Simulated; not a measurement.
# Hf3Pb, a composed functional: a self-consistent calculation at fixed positions

Program: an electronic-structure code (development build), plane waves with its own PAW datasets. The cell is a known structure type with other elements put in, then strained and with its atoms displaced. It was generated, and needn't be a real material.

## Input

Lengths are in Å, energies in eV and positions fractional. Keys for the starting density, mixing and convergence are left out.

```yaml
crystal:
  lattice:
    - [4.716728, -0.089772, -0.028419]
    - [-0.089772, 4.566045, 0.037722]
    - [-0.028419, 0.037722, 4.588767]
  atoms:
    - { symbol: Hf, position: [0.027212, 0.504492, 0.507621] }
    - { symbol: Hf, position: [0.474344, 0.018486, 0.497126] }
    - { symbol: Hf, position: [0.475466, 0.633625, 0.001818] }
    - { symbol: Pb, position: [0.007099, 0.948722, 0.002495] }
kpoints:
  mp_grid: { grid: [4, 4, 4], shift: [0.5, 0.5, 0.0] }
magnetization:
  spin_polarized: false
scf:
  occupations: { method: fermi_dirac }
  lower_state_search: "off"
hamiltonian:
  pseudopotentials: { kind: paw }
  xc: { exchange: rpw86, correlation: none }
basis:
  ecutwfc: 420
```

## Result

- Free energy: -58874.7718 eV per cell, -14718.6929 eV per atom (its zero depends on the PAW datasets)
- Energy extrapolated to zero smearing: -58874.7049 eV per cell
- Valence electrons: 92
- k-points at the start of the run: 32
- Spin: not polarised

Electrons near each atom are the smooth valence density's integral over a sphere (radii in Å: Hf 1.40, Pb 1.40). The spheres may overlap, only waves up to 11 Å⁻¹ are summed, and the values aren't ionic charges.

| Atom | Electrons |
|---|---|
| Hf 1 | 23.91 |
| Hf 2 | 23.99 |
| Hf 3 | 24.12 |
| Pb 4 | 12.33 |

Long-wave Fourier components of the smooth valence density, as its integral over the cell times exp(-iG·r), in electrons:

| h k l | d, Å | Re | Im |
|---|---|---|---|
| 1 0 0 | 4.714 | -11.0 | -11.0 |
| 0 0 1 | 4.588 | -11.0 | 0.23 |
| 0 1 0 | 4.563 | -4.57 | 17.4 |
| 1 -1 0 | 3.344 | -18.2 | 10.3 |
| 1 0 -1 | 3.307 | -9.90 | 1.66 |
| 1 0 1 | 3.269 | -9.75 | 4.19 |
| 0 1 1 | 3.262 | -4.15 | 16.6 |
| 1 1 0 | 3.217 | -14.0 | -6.54 |
| 0 1 -1 | 3.210 | -4.40 | 18.7 |
| 1 -1 -1 | 2.728 | 46.8 | 14.1 |
| 1 -1 1 | 2.677 | 45.9 | 12.5 |
| 1 1 1 | 2.638 | 49.4 | -11.3 |
| 1 1 -1 | 2.630 | 49.8 | -9.93 |
| 2 0 0 | 2.357 | 46.2 | 3.71 |

This state isn't known to be the ground state.
